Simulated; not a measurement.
# Ga4Rh4, PBE with spin-orbit coupling: a self-consistent calculation at fixed positions

Program: an electronic-structure code (development build), plane waves with its own PAW datasets. The cell is strained, with displaced atoms. It was generated, and needn't be a real material.

## Input

Lengths are in Å, energies in eV and positions fractional. Keys for the starting density, mixing and convergence are left out.

```yaml
crystal:
  lattice:
    - [3.158368, -0.076462, -3.218416]
    - [-0.006547, 6.180793, 0.146377]
    - [2.977026, 0.069915, 3.037074]
  atoms:
    - { symbol: Ga, position: [0.007988, 0.014512, 0.05043] }
    - { symbol: Ga, position: [0.004219, 0.535067, 0.0623] }
    - { symbol: Ga, position: [0.500304, 0.011492, 0.468887] }
    - { symbol: Ga, position: [0.510557, 0.537073, 0.438678] }
    - { symbol: Rh, position: [0.941954, 0.267347, 0.550551], spin: 1, spin_axis: [0.69992, 0.01644, 0.71403] }
    - { symbol: Rh, position: [0.004897, 0.782526, 0.590538], spin: 1, spin_axis: [0.69992, 0.01644, 0.71403] }
    - { symbol: Rh, position: [0.498702, 0.261353, 0.954666], spin: 1, spin_axis: [0.69992, 0.01644, 0.71403] }
    - { symbol: Rh, position: [0.495284, 0.72503, 0.002987], spin: 1, spin_axis: [0.69992, 0.01644, 0.71403] }
kpoints:
  mp_grid: { grid: [4, 3, 4], shift: [0.5, 0.5, 0.5] }
magnetization:
  noncollinear: true
  spin_orbit: true
scf:
  occupations: { method: fermi_dirac }
hamiltonian:
  pseudopotentials: { kind: paw_fr }
  xc: pbe
basis:
  ecutwfc: 420
```

## Result

- Free energy: -40754.5353 eV per cell, -5094.3169 eV per atom (its zero depends on the PAW datasets)
- Energy extrapolated to zero smearing: -40754.4762 eV per cell
- Valence electrons: 120
- k-points at the start of the run: 48
- Spin: spinor wavefunctions, with every site's spin moment under 0.01 μB

Electrons near each atom are the smooth valence density's integral over a sphere (radii in Å: Ga 1.40, Rh 1.40). The spheres may overlap, only waves up to 11 Å⁻¹ are summed, and the values aren't ionic charges.

| Atom | Electrons |
|---|---|
| Ga 1 | 12.16 |
| Ga 2 | 12.28 |
| Ga 3 | 12.18 |
| Ga 4 | 12.50 |
| Rh 5 | 16.31 |
| Rh 6 | 16.37 |
| Rh 7 | 16.27 |
| Rh 8 | 16.55 |

Long-wave Fourier components of the smooth valence density, as the integral over the cell of the density times exp(-iG·r), in electrons:

| h k l | d, Å | Re | Im |
|---|---|---|---|
| 0 1 0 | 6.176 | -1.51 | 2.96 |
| 1 0 0 | 4.506 | -0.91 | 3.87 |
| 0 0 1 | 4.250 | 1.91 | 1.53 |
| 1 -1 0 | 3.701 | -0.89 | -1.82 |
| 1 1 0 | 3.583 | 8.83 | -0.91 |
| 0 1 1 | 3.555 | -1.64 | 4.61 |
| 0 1 -1 | 3.450 | -6.07 | -1.46 |
| 1 0 -1 | 3.121 | -4.87 | -10.4 |
| 0 2 0 | 3.088 | -7.44 | -6.23 |
| 1 0 1 | 3.064 | -6.64 | 0.04 |
| 1 -1 -1 | 2.840 | 0.38 | -0.45 |
| 1 -1 1 | 2.745 | 11.2 | -2.97 |
| 1 1 1 | 2.744 | -6.36 | 4.51 |
| 1 1 -1 | 2.734 | 4.91 | 1.99 |

This state isn't known to be the ground state.
